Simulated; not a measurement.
# Al4Tb2Ge2Ni, a composed functional: a self-consistent calculation at fixed positions

Program: an electronic-structure code (development build), plane waves with its own PAW datasets. The cell matches entry 1532277 of the Crystallography Open Database, at 1.009 times its volume per atom.

## Input

Lengths are in Å, energies in eV and positions fractional. Keys for the starting density, mixing and convergence are left out.

```yaml
crystal:
  lattice:
    - [-2.07346513, 2.07346513, 9.70069351]
    - [2.07346513, -2.07346513, 9.70069351]
    - [2.07346513, 2.07346513, -9.70069351]
  atoms:
    - { symbol: Al, position: [0.0672, 0.5672, 0.5] }
    - { symbol: Al, position: [0.5672, 0.0672, 0.5] }
    - { symbol: Al, position: [0.9328, 0.4328, 0.5] }
    - { symbol: Al, position: [0.4328, 0.9328, 0.5] }
    - { symbol: Tb, position: [0.1864, 0.1864, 0.0] }
    - { symbol: Tb, position: [0.8136, 0.8136, 0.0] }
    - { symbol: Ge, position: [0.3383, 0.3383, 0.0] }
    - { symbol: Ge, position: [0.6617, 0.6617, 0.0] }
    - { symbol: Ni, position: [0.0, 0.0, 0.0] }
kpoints:
  mp_grid: { grid: [5, 5, 6], shift: [0.0, 0.0, 0.0] }
magnetization:
  spin_polarized: false
scf:
  occupations: { method: gaussian, width: 0.177 }
  lower_state_search: "off"
hamiltonian:
  pseudopotentials: { kind: paw }
  xc: { exchange: slater, correlation: lda }
basis:
  ecutwfc: 420
```

## Result

- Free energy: -35720.2530 eV per cell, -3968.9170 eV per atom (its zero depends on the PAW datasets)
- Energy extrapolated to zero smearing: -35719.7161 eV per cell
- Valence electrons: 96
- k-points at the start of the run: 48
- Spin: not polarised

Electrons near each atom are the smooth valence density's integral over a sphere (radii in Å: Al 1.40, Tb 1.40, Ge 1.40, Ni 1.38). The spheres may overlap, only waves up to 11 Å⁻¹ are summed, and the values aren't ionic charges.

| Atom | Electrons |
|---|---|
| Al 1 | 2.26 |
| Al 2 | 2.26 |
| Al 3 | 2.26 |
| Al 4 | 2.26 |
| Tb 5 | 16.96 |
| Tb 6 | 16.96 |
| Ge 7 | 13.11 |
| Ge 8 | 13.11 |
| Ni 9 | 18.18 |

Long-wave Fourier components of the smooth valence density, as its integral over the cell times exp(-iG·r), in electrons:

| h k l | d, Å | Re | Im |
|---|---|---|---|
| 1 1 -1 | 9.701 | -12.6 | 0.00 |
| 2 2 -2 | 4.850 | 0.07 | 0.00 |
| 0 1 0 | 4.055 | 14.6 | 0.00 |
| 0 1 -1 | 4.055 | 14.6 | 0.00 |
| 1 0 0 | 4.055 | 14.6 | 0.00 |
| 1 0 -1 | 4.055 | 14.6 | 0.00 |
| 1 2 -2 | 3.491 | 11.5 | 0.00 |
| 1 2 -1 | 3.491 | 11.5 | 0.00 |
| 2 1 -2 | 3.491 | 11.5 | 0.00 |
| 2 1 -1 | 3.491 | 11.5 | 0.00 |
| 3 3 -3 | 3.234 | 50.1 | 0.00 |
| 0 0 1 | 2.932 | 53.6 | 0.00 |
| 1 -1 0 | 2.932 | 53.6 | 0.00 |
| 2 3 -3 | 2.833 | 26.7 | 0.00 |

This state isn't known to be the ground state.
